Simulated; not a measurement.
# CuZn17O18, r2SCAN: a self-consistent calculation at fixed positions

Program: an electronic-structure code (development build), plane waves with its own PAW datasets. The cell is a crystal's, with a point defect. It was generated, and needn't be a real material.

## Input

Lengths are in Å, energies in eV and positions fractional. Keys for the starting density, mixing and convergence are left out.

```yaml
crystal:
  lattice:
    - [9.79533441, 0.0, 0.0]
    - [-4.8976672, 8.48300844, 0.0]
    - [0.0, 0.0, 5.27315502]
  atoms:
    - { symbol: Cu, position: [0.111111111, 0.888888889, 0.0], spin: 2.0 }
    - { symbol: Zn, position: [0.111111111, 0.222222222, 0.0] }
    - { symbol: Zn, position: [0.111111111, 0.555555556, 0.0] }
    - { symbol: Zn, position: [0.444444444, 0.888888889, 0.0] }
    - { symbol: Zn, position: [0.444444444, 0.222222222, 0.0] }
    - { symbol: Zn, position: [0.444444444, 0.555555556, 0.0] }
    - { symbol: Zn, position: [0.777777778, 0.888888889, 0.0] }
    - { symbol: Zn, position: [0.777777778, 0.222222222, 0.0] }
    - { symbol: Zn, position: [0.777777778, 0.555555556, 0.0] }
    - { symbol: Zn, position: [0.222222222, 0.777777778, 0.5] }
    - { symbol: Zn, position: [0.222222222, 0.111111111, 0.5] }
    - { symbol: Zn, position: [0.222222222, 0.444444444, 0.5] }
    - { symbol: Zn, position: [0.555555556, 0.777777778, 0.5] }
    - { symbol: Zn, position: [0.555555556, 0.111111111, 0.5] }
    - { symbol: Zn, position: [0.555555556, 0.444444444, 0.5] }
    - { symbol: Zn, position: [0.888888889, 0.777777778, 0.5] }
    - { symbol: Zn, position: [0.888888889, 0.111111111, 0.5] }
    - { symbol: Zn, position: [0.888888889, 0.444444444, 0.5] }
    - { symbol: O, position: [0.111111111, 0.888888889, 0.379] }
    - { symbol: O, position: [0.111111111, 0.222222222, 0.379] }
    - { symbol: O, position: [0.111111111, 0.555555556, 0.379] }
    - { symbol: O, position: [0.444444444, 0.888888889, 0.379] }
    - { symbol: O, position: [0.444444444, 0.222222222, 0.379] }
    - { symbol: O, position: [0.444444444, 0.555555556, 0.379] }
    - { symbol: O, position: [0.777777778, 0.888888889, 0.379] }
    - { symbol: O, position: [0.777777778, 0.222222222, 0.379] }
    - { symbol: O, position: [0.777777778, 0.555555556, 0.379] }
    - { symbol: O, position: [0.222222222, 0.777777778, 0.879] }
    - { symbol: O, position: [0.222222222, 0.111111111, 0.879] }
    - { symbol: O, position: [0.222222222, 0.444444444, 0.879] }
    - { symbol: O, position: [0.555555556, 0.777777778, 0.879] }
    - { symbol: O, position: [0.555555556, 0.111111111, 0.879] }
    - { symbol: O, position: [0.555555556, 0.444444444, 0.879] }
    - { symbol: O, position: [0.888888889, 0.777777778, 0.879] }
    - { symbol: O, position: [0.888888889, 0.111111111, 0.879] }
    - { symbol: O, position: [0.888888889, 0.444444444, 0.879] }
kpoints:
  mp_grid: { grid: [2, 2, 4], shift: [0.0, 0.0, 0.5] }
magnetization:
  spin_polarized: true
scf:
  occupations: { method: fermi_dirac }
hamiltonian:
  pseudopotentials: { kind: paw }
  xc: r2scan
basis:
  ecutwfc: 500
total_charge: 1
```

## Result

- Free energy: -73418.2626 eV per cell, -2039.3962 eV per atom (its zero depends on the PAW datasets)
- Energy extrapolated to zero smearing: -73418.1444 eV per cell
- Valence electrons: 330
- k-points at the start of the run: 4
- Spin: collinear

Electrons near each atom are the smooth valence density's integral over a sphere (radii in Å: Cu 1.40, Zn 1.40, O 0.95). The spheres may overlap, only waves up to 11 Å⁻¹ are summed, and the values aren't ionic charges. The spin moments are the program's own, from other spheres that don't overlap.

| Atom | Electrons | Spin moment, μB |
|---|---|---|
| Cu 1 | 18.69 | 0.75 |
| Zn 2 | 11.69 | 0.01 |
| Zn 3 | 11.69 | 0.01 |
| Zn 4 | 11.69 | 0.01 |
| Zn 5 | 11.69 | 0.01 |
| Zn 6 | 11.69 | 0.00 |
| Zn 7 | 11.69 | 0.01 |
| Zn 8 | 11.69 | 0.00 |
| Zn 9 | 11.69 | 0.01 |
| Zn 10 | 11.69 | 0.01 |
| Zn 11 | 11.69 | 0.01 |
| Zn 12 | 11.69 | 0.00 |
| Zn 13 | 11.69 | 0.00 |
| Zn 14 | 11.69 | 0.00 |
| Zn 15 | 11.69 | 0.00 |
| Zn 16 | 11.69 | 0.01 |
| Zn 17 | 11.69 | 0.00 |
| Zn 18 | 11.69 | 0.00 |
| O 19 | 5.71 | 0.10 |
| O 20 | 5.72 | 0.01 |
| O 21 | 5.72 | 0.01 |
| O 22 | 5.72 | 0.01 |
| O 23 | 5.72 | 0.01 |
| O 24 | 5.72 | 0.00 |
| O 25 | 5.72 | 0.01 |
| O 26 | 5.72 | 0.00 |
| O 27 | 5.72 | 0.01 |
| O 28 | 5.70 | 0.16 |
| O 29 | 5.70 | 0.16 |
| O 30 | 5.72 | 0.03 |
| O 31 | 5.72 | 0.03 |
| O 32 | 5.72 | 0.01 |
| O 33 | 5.72 | 0.03 |
| O 34 | 5.70 | 0.16 |
| O 35 | 5.72 | 0.01 |
| O 36 | 5.72 | 0.01 |

Long-wave Fourier components of the smooth valence density, as its integral over the cell times exp(-iG·r), in electrons:

| h k l | d, Å | Re | Im |
|---|---|---|---|
| 1 0 0 | 8.483 | 5.24 | -4.38 |
| 1 -1 0 | 8.483 | 1.17 | -6.72 |
| 0 1 0 | 8.483 | 5.24 | 4.38 |
| 0 0 1 | 5.273 | 6.58 | -0.07 |
| 2 -1 0 | 4.898 | -3.31 | -5.74 |
| 1 1 0 | 4.898 | 6.63 | 0.00 |
| 1 -2 0 | 4.898 | -3.31 | -5.74 |
| 1 0 1 | 4.478 | 4.99 | -4.19 |
| 1 0 -1 | 4.478 | 5.03 | -4.19 |
| 0 1 1 | 4.478 | 5.03 | 4.19 |
| 0 1 -1 | 4.478 | 4.99 | 4.19 |
| 1 -1 1 | 4.478 | 1.11 | -6.45 |
| 1 -1 -1 | 4.478 | 1.13 | -6.41 |
| 2 0 0 | 4.242 | 1.20 | -6.38 |

This state isn't known to be the ground state.
